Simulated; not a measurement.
# Mg2Pd4Tb4, PBE: a self-consistent calculation at fixed positions

Program: an electronic-structure code (development build), plane waves with its own PAW datasets. The cell matches entry 1536959 of the Crystallography Open Database, at 1.018 times its volume per atom.

## Input

Lengths are in Å, energies in eV and positions fractional. Keys for the starting density, mixing and convergence are left out.

```yaml
crystal:
  lattice:
    - [7.67119, 0.0, 0.0]
    - [0.0, 7.67119, 0.0]
    - [0.0, 0.0, 3.828251]
  atoms:
    - { symbol: Mg, position: [0.0, 0.0, 0.0] }
    - { symbol: Mg, position: [0.5, 0.5, 0.0] }
    - { symbol: Pd, position: [0.36806, 0.86806, 0.0] }
    - { symbol: Pd, position: [0.13194, 0.36806, 0.0] }
    - { symbol: Pd, position: [0.63194, 0.13194, 0.0] }
    - { symbol: Pd, position: [0.86806, 0.63194, 0.0] }
    - { symbol: Tb, position: [0.16867, 0.66867, 0.5] }
    - { symbol: Tb, position: [0.33133, 0.16867, 0.5] }
    - { symbol: Tb, position: [0.83133, 0.33133, 0.5] }
    - { symbol: Tb, position: [0.66867, 0.83133, 0.5] }
kpoints:
  mp_grid: { grid: [3, 3, 5], shift: [0.5, 0.5, 0.0] }
magnetization:
  spin_polarized: false
scf:
  occupations: { method: gaussian, width: 0.0577 }
  lower_state_search: "off"
hamiltonian:
  pseudopotentials: { kind: paw }
  xc: pbe
basis:
  ecutwfc: 420
```

## Result

- Free energy: -71498.8469 eV per cell, -7149.8847 eV per atom (its zero depends on the PAW datasets)
- Energy extrapolated to zero smearing: -71498.7176 eV per cell
- Valence electrons: 168
- k-points at the start of the run: 9
- Spin: not polarised

Electrons near each atom are the smooth valence density's integral over a sphere (radii in Å: Mg 1.40, Pd 1.40, Tb 1.40). The spheres may overlap, only waves up to 11 Å⁻¹ are summed, and the values aren't ionic charges.

| Atom | Electrons |
|---|---|
| Mg 1 | 8.92 |
| Mg 2 | 8.92 |
| Pd 3 | 17.34 |
| Pd 4 | 17.34 |
| Pd 5 | 17.34 |
| Pd 6 | 17.34 |
| Tb 7 | 16.90 |
| Tb 8 | 16.90 |
| Tb 9 | 16.90 |
| Tb 10 | 16.90 |

Long-wave Fourier components of the smooth valence density, as its integral over the cell times exp(-iG·r), in electrons:

| h k l | d, Å | Re | Im |
|---|---|---|---|
| 1 1 0 | 5.424 | -26.3 | 0.00 |
| 1 -1 0 | 5.424 | -26.3 | 0.00 |
| 0 2 0 | 3.836 | -17.7 | 0.00 |
| 2 0 0 | 3.836 | -17.7 | 0.00 |
| 0 0 1 | 3.828 | 16.0 | 0.00 |
| 1 2 0 | 3.431 | -0.32 | 0.00 |
| 1 -2 0 | 3.431 | 0.32 | 0.00 |
| 2 1 0 | 3.431 | 0.32 | 0.00 |
| 2 -1 0 | 3.431 | -0.32 | 0.00 |
| 1 1 1 | 3.128 | 3.99 | 0.00 |
| 1 1 -1 | 3.128 | 3.99 | 0.00 |
| 1 -1 1 | 3.128 | 3.99 | 0.00 |
| 1 -1 -1 | 3.128 | 3.99 | 0.00 |
| 2 2 0 | 2.712 | 25.6 | 0.00 |

A later search on this cell and these settings reached a state 23 meV per atom lower, so the state above isn't the ground state.
